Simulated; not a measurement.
# IYbBi2O4, a composed functional +U: a self-consistent calculation at fixed positions

Program: an electronic-structure code (development build), plane waves with its own PAW datasets. The cell is a slab in vacuum. It was generated, and needn't be a real material.

## Input

Lengths are in Å, energies in eV and positions fractional. Keys for the starting density, mixing and convergence are left out.

```yaml
crystal:
  lattice:
    - [3.760655, 0.0, 0.0]
    - [0.558728, -10.330109, 0.0]
    - [0.0, 0.0, 20.34360677]
  atoms:
    - { symbol: I, position: [0.966312, 0.476694, 0.41782168] }
    - { symbol: Yb, position: [0.958544, 0.907717, 0.5189209] }
    - { symbol: Bi, position: [0.56515, 0.621146, 0.56274398] }
    - { symbol: Bi, position: [0.518598, 0.20246, 0.48200764] }
    - { symbol: O, position: [0.513555, 0.810646, 0.50605989] }
    - { symbol: O, position: [0.012001, 0.731151, 0.58217832] }
    - { symbol: O, position: [0.526532, 0.044937, 0.53646003] }
    - { symbol: O, position: [0.941621, 0.1012, 0.44963269] }
kpoints:
  mp_grid: { grid: [5, 2, 1], shift: [0.5, 0.5, 0.0] }
magnetization:
  spin_polarized: true
scf:
  occupations: { method: methfessel_paxton, width: 0.0406 }
hamiltonian:
  pseudopotentials: { kind: paw }
  xc: { exchange: r2scan, correlation: pbe }
  hubbard:
    projectors: all-electron-ortho-atomic
    sites: [{ species: Yb, l: f, u_eff: 4.8 }]
efield:
  axis: 3
  dipole_correction: true
  amplitude: -0.113
basis:
  ecutwfc: 500
```

## Result

- Free energy: -48424.1303 eV per cell, -6053.0163 eV per atom (its zero depends on the PAW datasets)
- Energy extrapolated to zero smearing: -48424.1303 eV per cell
- Valence electrons: 95
- k-points at the start of the run: 5
- Spin: collinear
- Total spin moment of the cell: about 1.0 μB

Electrons near each atom are the smooth valence density's integral over a sphere (radii in Å: I 1.40, Yb 1.40, Bi 1.40, O 0.95). The spheres may overlap, only waves up to 11 Å⁻¹ are summed, and the values aren't ionic charges. The spin moments are the program's own, from other spheres that don't overlap.

| Atom | Electrons | Spin moment, μB |
|---|---|---|
| I 1 | 15.05 | 0.00 |
| Yb 2 | 22.11 | 0.97 |
| Bi 3 | 12.62 | 0.00 |
| Bi 4 | 12.99 | 0.00 |
| O 5 | 5.75 | 0.01 |
| O 6 | 5.70 | 0.00 |
| O 7 | 5.80 | 0.00 |
| O 8 | 5.70 | 0.00 |

Eigenvalues of the Hubbard occupation matrices (spin up; spin down):

- Yb 2 4f: 1.00 1.00 1.00 1.00 1.00 1.00 1.00; 0.04 1.00 1.00 1.00 1.00 1.00 1.00

Long-wave Fourier components of the smooth valence density, as its integral over the cell times exp(-iG·r), in electrons:

| h k l | d, Å | Re | Im |
|---|---|---|---|
| 0 0 1 | 20.344 | -89.0 | 1.09 |
| 0 1 0 | 10.330 | 9.19 | 12.7 |
| 0 0 2 | 10.172 | 72.9 | -2.79 |
| 0 1 1 | 9.211 | -23.1 | -6.20 |
| 0 1 -1 | 9.211 | -0.01 | -17.1 |
| 0 1 2 | 7.248 | 38.3 | -0.51 |
| 0 1 -2 | 7.248 | -2.95 | 18.1 |
| 0 0 3 | 6.781 | -51.3 | 5.30 |
| 0 1 3 | 5.669 | -50.4 | 5.62 |
| 0 1 -3 | 5.669 | 0.62 | -15.8 |
| 0 2 0 | 5.165 | 9.54 | -1.11 |
| 0 0 4 | 5.086 | 29.7 | -8.29 |
| 0 2 1 | 5.006 | -5.28 | -6.40 |
| 0 2 -1 | 5.006 | -11.2 | 6.85 |

This state isn't known to be the ground state.
